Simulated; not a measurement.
# KZn4As3, a composed functional: a self-consistent calculation at fixed positions

Program: an electronic-structure code (development build), plane waves with its own PAW datasets. The cell is a known structure type with other elements put in, at an estimated volume. It was generated, and needn't be a real material.

## Input

Lengths are in Å, energies in eV and positions fractional. Keys for the starting density, mixing and convergence are left out.

```yaml
crystal:
  lattice:
    - [4.191589, 0.0, 0.0]
    - [-2.095795, 3.630024, 0.0]
    - [0.0, -2.420012, 11.806441]
  atoms:
    - { symbol: K, position: [0.5, 0.0, 0.5] }
    - { symbol: Zn, position: [0.30324, 0.60648, 0.90972] }
    - { symbol: Zn, position: [0.69676, 0.39352, 0.09028] }
    - { symbol: Zn, position: [0.08656, 0.17312, 0.25968] }
    - { symbol: Zn, position: [0.91344, 0.82688, 0.74032] }
    - { symbol: As, position: [0.23407, 0.46814, 0.70221] }
    - { symbol: As, position: [0.76593, 0.53186, 0.29779] }
    - { symbol: As, position: [0.0, 0.0, 0.0] }
kpoints:
  mp_grid: { grid: [5, 5, 2], shift: [0.0, 0.0, 0.0] }
magnetization:
  spin_polarized: false
scf:
  occupations: { method: fermi_dirac }
  lower_state_search: "off"
hamiltonian:
  pseudopotentials: { kind: paw }
  xc: { exchange: pbe, correlation: lyp }
basis:
  ecutwfc: 420
```

## Result

- Free energy: -29386.8819 eV per cell, -3673.3602 eV per atom (its zero depends on the PAW datasets)
- Energy extrapolated to zero smearing: -29386.8685 eV per cell
- Valence electrons: 102
- k-points at the start of the run: 18
- Spin: not polarised

Electrons near each atom are the smooth valence density's integral over a sphere (radii in Å: K 1.40, Zn 1.40, As 1.40). The spheres may overlap, only waves up to 11 Å⁻¹ are summed, and the values aren't ionic charges.

| Atom | Electrons |
|---|---|
| K 1 | 7.83 |
| Zn 2 | 11.24 |
| Zn 3 | 11.24 |
| Zn 4 | 11.32 |
| Zn 5 | 11.32 |
| As 6 | 14.28 |
| As 7 | 14.28 |
| As 8 | 14.18 |

Long-wave Fourier components of the smooth valence density, as its integral over the cell times exp(-iG·r), in electrons:

| h k l | d, Å | Re | Im |
|---|---|---|---|
| 0 0 1 | 11.806 | 15.6 | 0.00 |
| 0 0 2 | 5.903 | -13.7 | 0.00 |
| 0 0 3 | 3.936 | 25.1 | 0.00 |
| 1 0 0 | 3.611 | 17.4 | 0.00 |
| 1 -1 0 | 3.611 | 17.4 | 0.00 |
| 0 1 -1 | 3.611 | 17.4 | 0.00 |
| 0 1 0 | 3.556 | -10.9 | 0.00 |
| 1 0 -1 | 3.556 | -10.9 | 0.00 |
| 1 -1 1 | 3.556 | -10.9 | 0.00 |
| 1 0 1 | 3.359 | 30.4 | 0.00 |
| 1 -1 -1 | 3.359 | 30.4 | 0.00 |
| 0 1 -2 | 3.359 | 30.4 | 0.00 |
| 0 1 1 | 3.231 | -18.0 | 0.00 |
| 1 0 -2 | 3.231 | -18.0 | 0.00 |

This state isn't known to be the ground state.
